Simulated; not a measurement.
# Te4Ag4Rb4, PBE: a self-consistent calculation at fixed positions

Program: an electronic-structure code (development build), plane waves with its own PAW datasets. The cell is a known structure type with other elements put in, at an estimated volume. It was generated, and needn't be a real material.

## Input

Lengths are in Å, energies in eV and positions fractional. Keys for the starting density, mixing and convergence are left out.

```yaml
crystal:
  lattice:
    - [8.23015, 0.0, 0.0]
    - [0.0, 5.105586, 0.0]
    - [0.0, 0.0, 9.567126]
  atoms:
    - { symbol: Te, position: [0.3179, 0.25, 0.1048] }
    - { symbol: Te, position: [0.1821, 0.75, 0.6048] }
    - { symbol: Te, position: [0.8179, 0.25, 0.3952] }
    - { symbol: Te, position: [0.6821, 0.75, 0.8952] }
    - { symbol: Ag, position: [0.6706, 0.25, 0.0822] }
    - { symbol: Ag, position: [0.8294, 0.75, 0.5822] }
    - { symbol: Ag, position: [0.1706, 0.25, 0.4178] }
    - { symbol: Ag, position: [0.3294, 0.75, 0.9178] }
    - { symbol: Rb, position: [0.5005, 0.25, 0.6772] }
    - { symbol: Rb, position: [0.9995, 0.75, 0.1772] }
    - { symbol: Rb, position: [0.0005, 0.25, 0.8228] }
    - { symbol: Rb, position: [0.4995, 0.75, 0.3228] }
kpoints:
  mp_grid: { grid: [3, 4, 2], shift: [0.0, 0.0, 0.0] }
magnetization:
  spin_polarized: false
scf:
  occupations: { method: fermi_dirac, width: 0.0326 }
  lower_state_search: "off"
hamiltonian:
  pseudopotentials: { kind: paw }
  xc: pbe
basis:
  ecutwfc: 420
```

## Result

- Free energy: -71357.7370 eV per cell, -5946.4781 eV per atom (its zero depends on the PAW datasets)
- Energy extrapolated to zero smearing: -71357.7367 eV per cell
- Valence electrons: 176
- k-points at the start of the run: 12
- Spin: not polarised

Electrons near each atom are the smooth valence density's integral over a sphere (radii in Å: Te 1.40, Ag 1.40, Rb 1.40). The spheres may overlap, only waves up to 11 Å⁻¹ are summed, and the values aren't ionic charges.

| Atom | Electrons |
|---|---|
| Te 1 | 14.08 |
| Te 2 | 14.08 |
| Te 3 | 14.08 |
| Te 4 | 14.08 |
| Ag 5 | 17.89 |
| Ag 6 | 17.89 |
| Ag 7 | 17.89 |
| Ag 8 | 17.89 |
| Rb 9 | 7.47 |
| Rb 10 | 7.47 |
| Rb 11 | 7.47 |
| Rb 12 | 7.47 |

Long-wave Fourier components of the smooth valence density, as the integral over the cell of the density times exp(-iG·r), in electrons:

| h k l | d, Å | Re | Im |
|---|---|---|---|
| 1 0 1 | 6.239 | -34.1 | 0.00 |
| 1 0 -1 | 6.239 | -34.1 | 0.00 |
| 0 0 2 | 4.784 | 30.1 | 0.00 |
| 0 1 1 | 4.504 | -39.5 | 0.00 |
| 0 1 -1 | 4.504 | 39.5 | 0.00 |
| 1 0 2 | 4.136 | 3.84 | 0.00 |
| 1 0 -2 | 4.136 | -3.84 | 0.00 |
| 2 0 0 | 4.115 | -41.2 | 0.00 |
| 1 1 1 | 3.951 | 12.0 | 0.00 |
| 1 1 -1 | 3.951 | 12.0 | 0.00 |
| 1 -1 1 | 3.951 | -12.0 | 0.00 |
| 1 -1 -1 | 3.951 | -12.0 | 0.00 |
| 2 0 1 | 3.780 | -3.34 | 0.00 |
| 2 0 -1 | 3.780 | 3.34 | 0.00 |

This state isn't known to be the ground state.
